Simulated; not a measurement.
# Rb3Cl6Sc, PBE: a self-consistent calculation at fixed positions

Program: an electronic-structure code (development build), plane waves with its own PAW datasets. The cell matches entry 7700433 of the Crystallography Open Database, at 0.975 times its volume per atom.

## Input

Lengths are in Å, energies in eV and positions fractional. Keys for the starting density, mixing and convergence are left out.

```yaml
crystal:
  lattice:
    - [0.0, 5.298524, 5.298524]
    - [5.298524, 0.0, 5.298524]
    - [5.298524, 5.298524, 0.0]
  atoms:
    - { symbol: Rb, position: [0.25, 0.25, 0.25] }
    - { symbol: Rb, position: [0.75, 0.75, 0.75] }
    - { symbol: Rb, position: [0.5, 0.5, 0.5] }
    - { symbol: Cl, position: [0.2299, 0.7701, 0.7701] }
    - { symbol: Cl, position: [0.7701, 0.2299, 0.7701] }
    - { symbol: Cl, position: [0.7701, 0.2299, 0.2299] }
    - { symbol: Cl, position: [0.2299, 0.7701, 0.2299] }
    - { symbol: Cl, position: [0.7701, 0.7701, 0.2299] }
    - { symbol: Cl, position: [0.2299, 0.2299, 0.7701] }
    - { symbol: Sc, position: [0.0, 0.0, 0.0] }
kpoints:
  mp_grid: { grid: [3, 3, 3], shift: [0.0, 0.0, 0.0] }
magnetization:
  spin_polarized: false
scf:
  occupations: { method: fermi_dirac }
  lower_state_search: "off"
hamiltonian:
  pseudopotentials: { kind: paw }
  xc: pbe
basis:
  ecutwfc: 420
```

## Result

- Free energy: -18434.6759 eV per cell, -1843.4676 eV per atom (its zero depends on the PAW datasets)
- Energy extrapolated to zero smearing: -18434.6759 eV per cell
- Valence electrons: 80
- k-points at the start of the run: 4
- Spin: not polarised

Electrons near each atom are the smooth valence density's integral over a sphere (radii in Å: Rb 1.40, Cl 1.28, Sc 1.40). The spheres may overlap, only waves up to 11 Å⁻¹ are summed, and the values aren't ionic charges.

| Atom | Electrons |
|---|---|
| Rb 1 | 7.42 |
| Rb 2 | 7.42 |
| Rb 3 | 7.59 |
| Cl 4 | 6.28 |
| Cl 5 | 6.28 |
| Cl 6 | 6.28 |
| Cl 7 | 6.28 |
| Cl 8 | 6.28 |
| Cl 9 | 6.28 |
| Sc 10 | 9.73 |

Long-wave Fourier components of the smooth valence density, as its integral over the cell times exp(-iG·r), in electrons:

| h k l | d, Å | Re | Im |
|---|---|---|---|
| 0 0 1 | 6.118 | 6.55 | 0.00 |
| 0 1 0 | 6.118 | 6.55 | 0.00 |
| 1 0 0 | 6.118 | 6.55 | 0.00 |
| 1 1 1 | 6.118 | 6.55 | 0.00 |
| 0 1 1 | 5.298 | 14.0 | 0.00 |
| 1 0 1 | 5.298 | 14.0 | 0.00 |
| 1 1 0 | 5.298 | 14.0 | 0.00 |
| 1 1 2 | 3.747 | 14.5 | 0.00 |
| 1 -1 0 | 3.747 | 14.5 | 0.00 |
| 0 1 -1 | 3.747 | 14.5 | 0.00 |
| 1 0 -1 | 3.747 | 14.5 | 0.00 |
| 1 2 1 | 3.747 | 14.5 | 0.00 |
| 2 1 1 | 3.747 | 14.5 | 0.00 |
| 1 -1 1 | 3.195 | 1.09 | 0.00 |

This state isn't known to be the ground state.
